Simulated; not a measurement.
# KDyNa2, PBE: a self-consistent calculation at fixed positions

Program: an electronic-structure code (development build), plane waves with its own PAW datasets. The cell is a known structure type with other elements put in, then strained and with its atoms displaced. It was generated, and needn't be a real material.

## Input

Lengths are in Å, energies in eV and positions fractional. Keys for the starting density, mixing and convergence are left out.

```yaml
crystal:
  lattice:
    - [4.073082, 0.004124, 0.028388]
    - [-2.03297, 3.555438, -0.015693]
    - [-1.985567, 1.180735, 7.062322]
  atoms:
    - { symbol: K, position: [0.953536, 0.958893, 0.980633] }
    - { symbol: Dy, position: [0.461751, 0.484547, 0.50316] }
    - { symbol: Na, position: [0.217875, 0.76328, 0.704948] }
    - { symbol: Na, position: [0.751405, 0.244458, 0.29146] }
kpoints:
  mp_grid: { grid: [5, 5, 3], shift: [0.0, 0.5, 0.5] }
magnetization:
  spin_polarized: false
scf:
  occupations: { method: fermi_dirac }
  lower_state_search: "off"
hamiltonian:
  pseudopotentials: { kind: paw }
  xc: pbe
basis:
  ecutwfc: 420
```

## Result

- Free energy: -15108.1273 eV per cell, -3777.0318 eV per atom (its zero depends on the PAW datasets)
- Energy extrapolated to zero smearing: -15107.6839 eV per cell
- Valence electrons: 47
- k-points at the start of the run: 38
- Spin: not polarised

Electrons near each atom are the smooth valence density's integral over a sphere (radii in Å: K 1.40, Dy 1.40, Na 1.40). The spheres may overlap, only waves up to 11 Å⁻¹ are summed, and the values aren't ionic charges.

| Atom | Electrons |
|---|---|
| K 1 | 7.92 |
| Dy 2 | 18.04 |
| Na 3 | 8.57 |
| Na 4 | 8.52 |

Long-wave Fourier components of the smooth valence density, as its integral over the cell times exp(-iG·r), in electrons:

| h k l | d, Å | Re | Im |
|---|---|---|---|
| 0 0 1 | 7.077 | -14.8 | 1.26 |
| 0 0 2 | 3.538 | 7.54 | 0.52 |
| 0 1 0 | 3.509 | -7.49 | 0.05 |
| 1 0 0 | 3.496 | -6.57 | -1.53 |
| 1 -1 -1 | 3.477 | -6.51 | -2.58 |
| 0 1 1 | 3.372 | 5.28 | 3.25 |
| 1 -1 0 | 3.364 | 5.52 | 0.49 |
| 1 0 -1 | 3.345 | 5.05 | 3.27 |
| 1 0 1 | 2.960 | 28.8 | 6.03 |
| 0 1 -1 | 2.956 | 29.6 | 1.73 |
| 1 -1 -2 | 2.923 | 29.0 | 2.44 |
| 1 -1 1 | 2.732 | -2.01 | -0.07 |
| 0 1 2 | 2.726 | -2.00 | 1.51 |
| 1 0 -2 | 2.702 | -1.52 | -2.66 |

This state isn't known to be the ground state.
